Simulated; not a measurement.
# SnLuSe2, a composed functional: a self-consistent calculation at fixed positions

Program: an electronic-structure code (development build), plane waves with its own PAW datasets. The cell is a known structure type with other elements put in, then strained and with its atoms displaced. It was generated, and needn't be a real material.

## Input

Lengths are in Å, energies in eV and positions fractional. Keys for the starting density, mixing and convergence are left out.

```yaml
crystal:
  lattice:
    - [0.000316, 3.522532, 3.474307]
    - [3.571995, 0.020946, 3.453677]
    - [3.626807, 3.556714, -0.033866]
  atoms:
    - { symbol: Sn, position: [0.55701, 0.509378, 0.382061] }
    - { symbol: Lu, position: [0.031958, 0.98179, 0.907401] }
    - { symbol: Se, position: [0.220897, 0.273806, 0.187421] }
    - { symbol: Se, position: [0.715051, 0.767745, 0.737519] }
kpoints:
  mp_grid: { grid: [3, 3, 3], shift: [0, 0, 0] }
magnetization:
  spin_polarized: false
scf:
  occupations: { method: gaussian, width: 0.0862 }
hamiltonian:
  pseudopotentials: { kind: paw }
  xc:
    exchange: pbe
    correlation: pbe
    exx: { coeff: 0.215, omega: 0.169 }
basis:
  ecutwfc: 420
```

## Result

The hybrid ran on the mesh above. Its free energy and density were then corrected to a 5×5×4 mesh, by adding the change that a PBE run showed between the two meshes.

- Free energy: -31703.5665 eV per cell, -7925.8916 eV per atom (its zero depends on the PAW datasets)
- Valence electrons: 71
- k-points at the start of the run: 14
- Spin: not polarised

Electrons near each atom are the smooth valence density's integral over a sphere (radii in Å: Sn 1.40, Lu 1.40, Se 1.40). The spheres may overlap, only waves up to 11 Å⁻¹ are summed, and the values aren't ionic charges.

| Atom | Electrons |
|---|---|
| Sn 1 | 12.22 |
| Lu 2 | 22.74 |
| Se 3 | 15.14 |
| Se 4 | 15.17 |

Long-wave Fourier components of the smooth valence density, as its integral over the cell times exp(-iG·r), in electrons:

| h k l | d, Å | Re | Im |
|---|---|---|---|
| 0 0 1 | 4.129 | 13.0 | 5.06 |
| 1 0 0 | 4.077 | 9.48 | -0.57 |
| 1 1 1 | 4.077 | 4.91 | 5.29 |
| 0 1 0 | 4.046 | 9.09 | 2.94 |
| 0 1 1 | 3.599 | -2.25 | 15.5 |
| 1 0 1 | 3.529 | 4.30 | 0.30 |
| 1 1 0 | 3.481 | 2.97 | -6.98 |
| 1 1 2 | 2.539 | 26.6 | 29.2 |
| 1 0 -1 | 2.521 | 32.9 | -17.5 |
| 1 -1 0 | 2.500 | 39.1 | -0.47 |
| 1 2 1 | 2.483 | 37.4 | 13.7 |
| 0 1 -1 | 2.482 | 35.7 | -18.4 |
| 2 1 1 | 2.474 | 37.6 | 13.3 |
| 0 1 2 | 2.179 | -1.63 | 5.68 |

This state isn't known to be the ground state.
